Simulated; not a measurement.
# AuSbYb, PBE: a self-consistent calculation at fixed positions

Program: an electronic-structure code (development build), plane waves with its own PAW datasets. The cell is a known structure type with other elements put in, at an estimated volume. It was generated, and needn't be a real material.

## Input

Lengths are in Å, energies in eV and positions fractional. Keys for the starting density, mixing and convergence are left out.

```yaml
crystal:
  lattice:
    - [0.0, 3.306797, 3.306797]
    - [3.306797, 0.0, 3.306797]
    - [3.306797, 3.306797, 0.0]
  atoms:
    - { symbol: Au, position: [0.0, 0.0, 0.0] }
    - { symbol: Sb, position: [0.5, 0.5, 0.5] }
    - { symbol: Yb, position: [0.25, 0.25, 0.25] }
kpoints:
  mp_grid: { grid: [5, 5, 5], shift: [0.0, 0.0, 0.0] }
magnetization:
  spin_polarized: false
scf:
  occupations: { method: fermi_dirac }
  lower_state_search: "off"
hamiltonian:
  pseudopotentials: { kind: paw }
  xc: pbe
basis:
  ecutwfc: 420
```

## Result

- Free energy: -33429.6569 eV per cell, -11143.2190 eV per atom (its zero depends on the PAW datasets)
- Energy extrapolated to zero smearing: -33429.5895 eV per cell
- Valence electrons: 58
- k-points at the start of the run: 10
- Spin: not polarised

Electrons near each atom are the smooth valence density's integral over a sphere (radii in Å: Au 1.40, Sb 1.40, Yb 1.40). The spheres may overlap, only waves up to 11 Å⁻¹ are summed, and the values aren't ionic charges.

| Atom | Electrons |
|---|---|
| Au 1 | 17.86 |
| Sb 2 | 13.24 |
| Yb 3 | 22.30 |

Long-wave Fourier components of the smooth valence density, as the integral over the cell of the density times exp(-iG·r), in electrons:

| h k l | d, Å | Re | Im |
|---|---|---|---|
| 0 1 0 | 3.818 | 3.37 | -18.5 |
| 1 0 0 | 3.818 | 3.37 | -18.5 |
| 1 1 1 | 3.818 | 3.37 | 18.5 |
| 0 0 1 | 3.818 | 3.37 | -18.5 |
| 0 1 1 | 3.307 | 4.92 | 0.00 |
| 1 0 1 | 3.307 | 4.92 | 0.00 |
| 1 1 0 | 3.307 | 4.92 | 0.00 |
| 0 1 -1 | 2.338 | 29.7 | 0.00 |
| 1 0 -1 | 2.338 | 29.7 | 0.00 |
| 1 1 2 | 2.338 | 29.7 | 0.00 |
| 1 2 1 | 2.338 | 29.7 | 0.00 |
| 1 -1 0 | 2.338 | 29.7 | 0.00 |
| 2 1 1 | 2.338 | 29.7 | 0.00 |
| 2 2 1 | 1.994 | 1.21 | -11.8 |

This state isn't known to be the ground state.
